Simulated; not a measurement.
# Rh4Sr2, r2SCAN: a self-consistent calculation at fixed positions

Program: an electronic-structure code (development build), plane waves with its own PAW datasets. The cell is strained, with displaced atoms. It was generated, and needn't be a real material.

## Input

Lengths are in Å, energies in eV and positions fractional. Keys for the starting density, mixing and convergence are left out.

```yaml
crystal:
  lattice:
    - [-0.048437, 3.747742, 3.916467]
    - [3.881118, -0.045098, 3.913127]
    - [3.842521, 3.705805, -0.006501]
  atoms:
    - { symbol: Rh, position: [0.623662, 0.615795, 0.639501] }
    - { symbol: Rh, position: [0.135656, 0.619691, 0.620174] }
    - { symbol: Rh, position: [0.606938, 0.630049, 0.1367] }
    - { symbol: Rh, position: [0.622738, 0.104959, 0.62463] }
    - { symbol: Sr, position: [0.004569, 0.965612, 0.003058] }
    - { symbol: Sr, position: [0.223637, 0.259873, 0.265246] }
kpoints:
  mp_grid: { grid: [4, 4, 4], shift: [0.5, 0.5, 0.5] }
magnetization:
  spin_polarized: false
scf:
  occupations: { method: fermi_dirac, width: 0.1312 }
  lower_state_search: "off"
hamiltonian:
  pseudopotentials: { kind: paw }
  xc: r2scan
basis:
  ecutwfc: 500
```

## Result

- Free energy: -32772.9726 eV per cell, -5462.1621 eV per atom (its zero depends on the PAW datasets)
- Energy extrapolated to zero smearing: -32772.8114 eV per cell
- Valence electrons: 88
- k-points at the start of the run: 32
- Spin: not polarised

Electrons near each atom are the smooth valence density's integral over a sphere (radii in Å: Rh 1.40, Sr 1.40). The spheres may overlap, only waves up to 11 Å⁻¹ are summed, and the values aren't ionic charges.

| Atom | Electrons |
|---|---|
| Rh 1 | 16.30 |
| Rh 2 | 16.30 |
| Rh 3 | 16.30 |
| Rh 4 | 16.27 |
| Sr 5 | 8.20 |
| Sr 6 | 8.19 |

Long-wave Fourier components of the smooth valence density, as the integral over the cell of the density times exp(-iG·r), in electrons:

| h k l | d, Å | Re | Im |
|---|---|---|---|
| 1 0 0 | 4.481 | -13.5 | 10.6 |
| 0 1 0 | 4.476 | -12.6 | 14.8 |
| 0 0 1 | 4.415 | -13.4 | 12.3 |
| 1 1 1 | 4.405 | -11.0 | -13.0 |
| 1 1 0 | 3.918 | 0.47 | 0.45 |
| 0 1 1 | 3.885 | 0.06 | 1.97 |
| 1 0 1 | 3.749 | -0.87 | -0.66 |
| 1 0 -1 | 2.762 | 8.18 | 1.25 |
| 1 2 1 | 2.755 | 8.19 | -1.58 |
| 1 -1 0 | 2.729 | 7.77 | 2.98 |
| 0 1 -1 | 2.710 | 7.80 | 0.91 |
| 2 1 1 | 2.707 | 7.64 | 4.82 |
| 1 1 2 | 2.667 | 7.68 | 3.63 |
| 2 1 0 | 2.357 | 14.1 | 15.5 |

This state isn't known to be the ground state.
